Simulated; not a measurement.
# V4Si2O8, PBE +U: a self-consistent calculation at fixed positions

Program: an electronic-structure code (development build), plane waves with its own PAW datasets. The cell is a known structure type with other elements put in, at an estimated volume. It was generated, and needn't be a real material.

## Input

Lengths are in Å, energies in eV and positions fractional. Keys for the starting density, mixing and convergence are left out.

```yaml
crystal:
  lattice:
    - [-2.90656002, 0.0, 4.88702822]
    - [2.90656002, 0.0, 4.88702822]
    - [2.90656002, 5.69283952, 0.0]
  atoms:
    - { symbol: V, position: [0.48166, 0.48166, 0.25], spin: 2.0 }
    - { symbol: V, position: [0.76834, 0.76834, 0.25], spin: -2.0 }
    - { symbol: V, position: [0.51834, 0.51834, 0.75], spin: 2.0 }
    - { symbol: V, position: [0.23166, 0.23166, 0.75], spin: -2.0 }
    - { symbol: Si, position: [0.125, 0.125, 0.25] }
    - { symbol: Si, position: [0.875, 0.875, 0.75] }
    - { symbol: O, position: [0.32268, 0.13702, 0.09838] }
    - { symbol: O, position: [0.13702, 0.32268, 0.40162] }
    - { symbol: O, position: [0.2646, 0.7757, 0.40162] }
    - { symbol: O, position: [0.7757, 0.2646, 0.09838] }
    - { symbol: O, position: [0.67732, 0.86298, 0.90162] }
    - { symbol: O, position: [0.86298, 0.67732, 0.59838] }
    - { symbol: O, position: [0.7354, 0.2243, 0.59838] }
    - { symbol: O, position: [0.2243, 0.7354, 0.90162] }
kpoints:
  mp_grid: { grid: [4, 4, 3], shift: [0.5, 0.5, 0.5] }
magnetization:
  spin_polarized: true
scf:
  occupations: { method: cold, width: 0.1547 }
hamiltonian:
  pseudopotentials: { kind: paw }
  xc: pbe
  hubbard:
    projectors: all-electron-ortho-atomic
    sites: [{ species: V, l: d, u_eff: 6.52 }]
basis:
  ecutwfc: 420
```

## Result

- Free energy: -17459.3987 eV per cell, -1247.0999 eV per atom (its zero depends on the PAW datasets)
- Energy extrapolated to zero smearing: -17459.3987 eV per cell
- Valence electrons: 108
- k-points at the start of the run: 16
- Spin: collinear
- Total spin moment of the cell: about 0.0 μB

Electrons near each atom are the smooth valence density's integral over a sphere (radii in Å: V 1.40, Si 1.40, O 0.95). The spheres may overlap, only waves up to 11 Å⁻¹ are summed, and the values aren't ionic charges. The spin moments are the program's own, from other spheres that don't overlap.

| Atom | Electrons | Spin moment, μB |
|---|---|---|
| V 1 | 12.11 | 2.17 |
| V 2 | 12.11 | -2.17 |
| V 3 | 12.11 | 2.17 |
| V 4 | 12.11 | -2.17 |
| Si 5 | 6.76 | 0.00 |
| Si 6 | 6.76 | 0.00 |
| O 7 | 5.86 | 0.02 |
| O 8 | 5.86 | 0.02 |
| O 9 | 5.86 | -0.02 |
| O 10 | 5.86 | -0.02 |
| O 11 | 5.86 | 0.02 |
| O 12 | 5.86 | 0.02 |
| O 13 | 5.86 | -0.02 |
| O 14 | 5.86 | -0.02 |

Long-wave Fourier components of the smooth valence density, as its integral over the cell times exp(-iG·r), in electrons:

| h k l | d, Å | Re | Im |
|---|---|---|---|
| 0 1 0 | 4.575 | -12.2 | 0.00 |
| 0 1 1 | 4.575 | 12.2 | 0.00 |
| 1 0 0 | 4.575 | -12.2 | 0.00 |
| 1 0 -1 | 4.575 | -12.2 | 0.00 |
| 1 1 1 | 3.708 | -0.44 | 0.00 |
| 1 1 -1 | 3.708 | 0.44 | 0.00 |
| 0 1 2 | 3.022 | -1.58 | 0.00 |
| 0 1 -1 | 3.022 | 1.58 | 0.00 |
| 1 0 1 | 3.022 | -1.58 | 0.00 |
| 1 0 -2 | 3.022 | -1.58 | 0.00 |
| 0 0 2 | 2.846 | -22.2 | 0.00 |
| 1 2 0 | 2.757 | -25.8 | 0.00 |
| 1 2 1 | 2.757 | -25.8 | 0.00 |
| 2 1 0 | 2.757 | -25.8 | 0.00 |

A later search on this cell and these settings reached a state 1.1 meV per atom lower, so the state above isn't the ground state.
